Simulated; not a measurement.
# AgO2Co, PBEsol with spin-orbit coupling: a self-consistent calculation at fixed positions

Program: an electronic-structure code (development build), plane waves with its own PAW datasets. The cell is a known structure type with other elements put in, then strained and with its atoms displaced. It was generated, and needn't be a real material.

## Input

Lengths are in Å, energies in eV and positions fractional. Keys for the starting density, mixing and convergence are left out.

```yaml
crystal:
  lattice:
    - [3.089401, 0.025839, -0.010095]
    - [-1.522324, 2.673649, -0.014684]
    - [-1.557825, 0.836145, 6.175657]
  atoms:
    - { symbol: Ag, position: [0.976759, 0.979164, 0.998772] }
    - { symbol: O, position: [0.145755, 0.897721, 0.339697] }
    - { symbol: O, position: [0.899219, 0.112528, 0.677029] }
    - { symbol: Co, position: [0.516099, 0.532924, 0.503397], spin: 3, spin_axis: [-0.24251, 0.13016, 0.96138] }
kpoints:
  mp_grid: { grid: [7, 7, 3], shift: [0.5, 0.5, 0.0] }
magnetization:
  noncollinear: true
  spin_orbit: true
scf:
  occupations: { method: fermi_dirac }
hamiltonian:
  pseudopotentials: { kind: paw_fr }
  xc: pbesol
basis:
  ecutwfc: 420
```

## Result

- Free energy: -13736.5418 eV per cell, -3434.1355 eV per atom (its zero depends on the PAW datasets)
- Energy extrapolated to zero smearing: -13736.5188 eV per cell
- Valence electrons: 48
- k-points at the start of the run: 147
- Spin: spinor wavefunctions, with every site's spin moment under 0.01 μB

Electrons near each atom are the smooth valence density's integral over a sphere (radii in Å: Ag 1.40, O 0.95, Co 1.39). The spheres may overlap, only waves up to 11 Å⁻¹ are summed, and the values aren't ionic charges.

| Atom | Electrons |
|---|---|
| Ag 1 | 18.14 |
| O 2 | 5.56 |
| O 3 | 5.58 |
| Co 4 | 16.81 |

Long-wave Fourier components of the smooth valence density, as the integral over the cell of the density times exp(-iG·r), in electrons:

| h k l | d, Å | Re | Im |
|---|---|---|---|
| 0 0 1 | 6.177 | -4.02 | 0.75 |
| 0 0 2 | 3.088 | 20.8 | 0.15 |
| 1 0 0 | 2.664 | 5.35 | 2.03 |
| 0 1 0 | 2.664 | 6.16 | 3.69 |
| 1 -1 -1 | 2.631 | 6.19 | -1.76 |
| 1 0 -1 | 2.599 | 24.6 | 0.43 |
| 0 1 1 | 2.570 | 23.4 | -1.17 |
| 1 -1 0 | 2.557 | 23.3 | 1.26 |
| 0 1 -1 | 2.339 | 14.0 | -0.90 |
| 1 0 1 | 2.318 | 13.9 | 1.53 |
| 1 -1 -2 | 2.304 | 14.1 | 1.61 |
| 1 0 -2 | 2.195 | -7.33 | 2.06 |
| 1 -1 1 | 2.162 | -6.80 | 0.32 |
| 0 1 2 | 2.160 | -6.73 | 4.69 |

This state isn't known to be the ground state.
